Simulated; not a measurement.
# Zn4Br8, PBE: a self-consistent calculation at fixed positions

Program: an electronic-structure code (development build), plane waves with its own PAW datasets. The cell is disordered. It was generated, and needn't be a real material.

## Input

Lengths are in Å, energies in eV and positions fractional. Keys for the starting density, mixing and convergence are left out.

```yaml
crystal:
  lattice:
    - [7.163498, 1.007583, -0.493996]
    - [1.305481, 7.063647, 1.681587]
    - [-1.014728, 0.010801, 7.057846]
  atoms:
    - { symbol: Zn, position: [0.619656, 0.891441, 0.716865] }
    - { symbol: Zn, position: [0.982474, 0.331514, 0.931014] }
    - { symbol: Zn, position: [0.858895, 0.2628, 0.324801] }
    - { symbol: Zn, position: [0.176075, 0.01462, 0.731819] }
    - { symbol: Br, position: [0.792685, 0.861626, 0.357082] }
    - { symbol: Br, position: [0.50299, 0.62863, 0.037561] }
    - { symbol: Br, position: [0.17115, 0.600845, 0.705596] }
    - { symbol: Br, position: [0.628668, 0.537544, 0.541181] }
    - { symbol: Br, position: [0.019602, 0.790243, 0.042719] }
    - { symbol: Br, position: [0.582719, 0.247071, 0.895734] }
    - { symbol: Br, position: [0.332281, 0.962357, 0.223985] }
    - { symbol: Br, position: [0.23281, 0.39515, 0.374582] }
kpoints:
  mp_grid: { grid: [3, 3, 3], shift: [0.0, 0.5, 0.0] }
magnetization:
  spin_polarized: false
scf:
  occupations: { method: fermi_dirac }
  lower_state_search: "off"
hamiltonian:
  pseudopotentials: { kind: paw }
  xc: pbe
basis:
  ecutwfc: 420
```

## Result

- Free energy: -35538.9237 eV per cell, -2961.5770 eV per atom (its zero depends on the PAW datasets)
- Energy extrapolated to zero smearing: -35538.7350 eV per cell
- Valence electrons: 104
- k-points at the start of the run: 14
- Spin: not polarised

Electrons near each atom are the smooth valence density's integral over a sphere (radii in Å: Zn 1.40, Br 1.40). The spheres may overlap, only waves up to 11 Å⁻¹ are summed, and the values aren't ionic charges.

| Atom | Electrons |
|---|---|
| Zn 1 | 10.61 |
| Zn 2 | 10.65 |
| Zn 3 | 10.64 |
| Zn 4 | 10.75 |
| Br 5 | 5.86 |
| Br 6 | 5.93 |
| Br 7 | 5.87 |
| Br 8 | 5.93 |
| Br 9 | 5.91 |
| Br 10 | 5.89 |
| Br 11 | 5.88 |
| Br 12 | 5.88 |

Long-wave Fourier components of the smooth valence density, as its integral over the cell times exp(-iG·r), in electrons:

| h k l | d, Å | Re | Im |
|---|---|---|---|
| 0 1 0 | 6.771 | 5.04 | -3.34 |
| 0 0 1 | 6.694 | 3.35 | 9.54 |
| 1 0 0 | 6.647 | 7.50 | 3.36 |
| 1 1 0 | 5.878 | 0.26 | -16.3 |
| 0 1 1 | 5.613 | -7.97 | 4.71 |
| 1 0 -1 | 5.578 | -1.60 | 0.64 |
| 1 1 -1 | 4.435 | 1.07 | 3.97 |
| 1 1 1 | 4.399 | 4.29 | -9.81 |
| 0 1 -1 | 4.207 | 4.78 | -9.92 |
| 1 -1 -1 | 4.186 | -9.21 | -4.68 |
| 1 0 1 | 4.161 | 10.8 | -7.88 |
| 1 -1 0 | 4.084 | -5.23 | 11.4 |
| 1 2 0 | 3.561 | -20.4 | -11.5 |
| 2 1 0 | 3.506 | 3.46 | -7.87 |

This state isn't known to be the ground state.
